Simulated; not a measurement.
# In, PBEsol: a self-consistent calculation at fixed positions

Program: an electronic-structure code (development build), plane waves with its own PAW datasets. The system is an isolated atom, molecule or cluster in a periodic box.

## Input

Lengths are in Å, energies in eV and positions fractional. Keys for the starting density, mixing and convergence are left out.

```yaml
crystal:
  lattice:
    - [7.176772, 0.0, 0.0]
    - [0.0, 7.682698, 0.0]
    - [0.0, 0.0, 7.553182]
  atoms:
    - { symbol: In, position: [0.5, 0.5, 0.5], spin: 1.0 }
kpoints:
  mp_grid: { grid: [1, 1, 1], shift: [0.0, 0.0, 0.0] }
magnetization:
  spin_polarized: true
scf:
  occupations: { method: gaussian, width: 0.1563 }
hamiltonian:
  pseudopotentials: { kind: paw }
  xc: pbesol
basis:
  ecutwfc: 420
```

## Result

- Free energy: -5522.6706 eV per cell, -5522.6706 eV per atom (its zero depends on the PAW datasets)
- Energy extrapolated to zero smearing: -5522.6201 eV per cell
- Valence electrons: 13
- k-points at the start of the run: 1
- Spin: collinear
- Total spin moment of the cell: about 1.0 μB

Electrons near each atom are the smooth valence density's integral over a sphere (radii in Å: In 1.40). The spheres may overlap, only waves up to 11 Å⁻¹ are summed, and the values aren't ionic charges. The spin moments are the program's own, from other spheres that don't overlap.

| Atom | Electrons | Spin moment, μB |
|---|---|---|
| In 1 | 11.25 | 0.95 |

Long-wave Fourier components of the smooth valence density, as its integral over the cell times exp(-iG·r), in electrons:

| h k l | d, Å | Re | Im |
|---|---|---|---|
| 0 1 0 | 7.683 | -11.6 | 0.00 |
| 0 0 1 | 7.553 | -11.6 | 0.00 |
| 1 0 0 | 7.177 | -11.6 | 0.00 |
| 0 1 1 | 5.386 | 10.5 | 0.00 |
| 0 1 -1 | 5.386 | 10.5 | 0.00 |
| 1 1 0 | 5.245 | 10.5 | 0.00 |
| 1 -1 0 | 5.245 | 10.5 | 0.00 |
| 1 0 1 | 5.203 | 10.5 | 0.00 |
| 1 0 -1 | 5.203 | 10.5 | 0.00 |
| 1 1 1 | 4.308 | -9.64 | 0.00 |
| 1 1 -1 | 4.308 | -9.64 | 0.00 |
| 1 -1 1 | 4.308 | -9.64 | 0.00 |
| 1 -1 -1 | 4.308 | -9.64 | 0.00 |
| 0 2 0 | 3.841 | 8.91 | 0.00 |

This state isn't known to be the ground state.
